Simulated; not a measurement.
# VN, LDA +U with spin-orbit coupling: a self-consistent calculation at fixed positions

Program: an electronic-structure code (development build), plane waves with its own PAW datasets. The cell is a known structure type with other elements put in, at an estimated volume. It was generated, and needn't be a real material.

## Input

Lengths are in Å, energies in eV and positions fractional. Keys for the starting density, mixing and convergence are left out.

```yaml
crystal:
  lattice:
    - [0.0, 2.096858, 2.096858]
    - [2.096858, 0.0, 2.096858]
    - [2.096858, 2.096858, 0.0]
  atoms:
    - { symbol: V, position: [0.0, 0.0, 0.0] }
    - { symbol: "N", position: [0.5, 0.5, 0.5] }
kpoints:
  mp_grid: { grid: [7, 7, 7], shift: [0.0, 0.0, 0.0] }
magnetization:
  noncollinear: true
  spin_orbit: true
scf:
  occupations: { method: fermi_dirac }
hamiltonian:
  pseudopotentials: { kind: paw_fr }
  xc: lda
  hubbard:
    projectors: all-electron-ortho-atomic
    sites: [{ species: V, l: d, u_eff: 6.58 }]
basis:
  ecutwfc: 420
```

## Result

- Free energy: -3230.6326 eV per cell, -1615.3163 eV per atom (its zero depends on the PAW datasets)
- Energy extrapolated to zero smearing: -3230.6326 eV per cell
- Valence electrons: 18
- k-points at the start of the run: 172 (the crystal's symmetry wasn't imposed)
- Spin: spinor wavefunctions, with every site's spin moment under 0.01 μB

Electrons near each atom are the smooth valence density's integral over a sphere (radii in Å: V 1.40, N 1.02). The spheres may overlap, only waves up to 11 Å⁻¹ are summed, and the values aren't ionic charges.

| Atom | Electrons |
|---|---|
| V 1 | 12.78 |
| N 2 | 5.09 |

Eigenvalues of the Hubbard occupation matrices (spin and orbital together):

- V 1 3d: 0.11 0.11 0.11 0.11 0.27 0.27 0.27 0.27 0.96 0.96

Long-wave Fourier components of the smooth valence density, as its integral over the cell times exp(-iG·r), in electrons:

| h k l | d, Å | Re | Im |
|---|---|---|---|
| 0 0 1 | 2.421 | 4.14 | 0.00 |
| 0 1 0 | 2.421 | 4.14 | 0.00 |
| 1 0 0 | 2.421 | 4.14 | 0.00 |
| 1 1 1 | 2.421 | 4.14 | 0.00 |
| 0 1 1 | 2.097 | 8.29 | 0.00 |
| 1 0 1 | 2.097 | 8.28 | 0.00 |
| 1 1 0 | 2.097 | 8.28 | 0.00 |
| 0 1 -1 | 1.483 | 4.65 | 0.00 |
| 1 0 -1 | 1.483 | 4.65 | 0.00 |
| 1 1 2 | 1.483 | 4.65 | 0.00 |
| 1 2 1 | 1.483 | 4.65 | 0.00 |
| 1 -1 0 | 1.483 | 4.65 | 0.00 |
| 2 1 1 | 1.483 | 4.65 | 0.00 |
| 0 1 2 | 1.264 | 2.02 | 0.00 |

A later search on this cell and these settings reached a state 332 meV per atom lower, so the state above isn't the ground state.
